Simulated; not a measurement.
# Ge2CaIn2, LDA: a self-consistent calculation at fixed positions

Program: an electronic-structure code (development build), plane waves with its own PAW datasets. The cell is a known structure type with other elements put in, then strained and with its atoms displaced. It was generated, and needn't be a real material.

## Input

Lengths are in Å, energies in eV and positions fractional. Keys for the starting density, mixing and convergence are left out.

```yaml
crystal:
  lattice:
    - [0.03138, 4.623485, 0.069708]
    - [4.57473, 0.03138, -0.046924]
    - [2.363521, 2.237606, -5.896026]
  atoms:
    - { symbol: Ge, position: [0.401666, 0.411998, 0.236485] }
    - { symbol: Ge, position: [0.588606, 0.590376, 0.804388] }
    - { symbol: Ca, position: [0.954868, 0.975348, 0.027411] }
    - { symbol: In, position: [0.767527, 0.234636, 0.479108] }
    - { symbol: In, position: [0.210952, 0.75493, 0.469867] }
kpoints:
  mp_grid: { grid: [4, 4, 3], shift: [0.5, 0.5, 0.0] }
magnetization:
  spin_polarized: false
scf:
  occupations: { method: fermi_dirac }
  lower_state_search: "off"
hamiltonian:
  pseudopotentials: { kind: paw }
  xc: lda
basis:
  ecutwfc: 420
```

## Result

- Free energy: -21118.8066 eV per cell, -4223.7613 eV per atom (its zero depends on the PAW datasets)
- Energy extrapolated to zero smearing: -21118.7639 eV per cell
- Valence electrons: 64
- k-points at the start of the run: 24
- Spin: not polarised

Electrons near each atom are the smooth valence density's integral over a sphere (radii in Å: Ge 1.40, Ca 1.40, In 1.40). The spheres may overlap, only waves up to 11 Å⁻¹ are summed, and the values aren't ionic charges.

| Atom | Electrons |
|---|---|
| Ge 1 | 13.05 |
| Ge 2 | 12.79 |
| Ca 3 | 8.35 |
| In 4 | 11.55 |
| In 5 | 11.57 |

Long-wave Fourier components of the smooth valence density, as its integral over the cell times exp(-iG·r), in electrons:

| h k l | d, Å | Re | Im |
|---|---|---|---|
| 0 0 1 | 5.904 | -8.47 | -5.59 |
| 1 0 0 | 4.349 | -8.86 | 1.69 |
| 0 1 1 | 4.295 | -9.46 | 1.89 |
| 1 0 1 | 4.260 | -13.2 | 1.48 |
| 0 1 0 | 4.235 | -11.2 | 1.31 |
| 1 1 1 | 3.274 | 9.87 | -4.68 |
| 1 -1 0 | 3.228 | 10.3 | 0.98 |
| 1 0 -1 | 3.043 | 9.85 | 3.82 |
| 0 1 2 | 3.015 | 15.9 | -3.80 |
| 0 1 -1 | 2.953 | 10.3 | 2.71 |
| 1 0 2 | 2.953 | 18.6 | -1.25 |
| 0 0 2 | 2.952 | 2.30 | 7.28 |
| 1 -1 -1 | 2.876 | 22.6 | 0.47 |
| 1 1 0 | 2.872 | 26.9 | 3.95 |

This state isn't known to be the ground state.
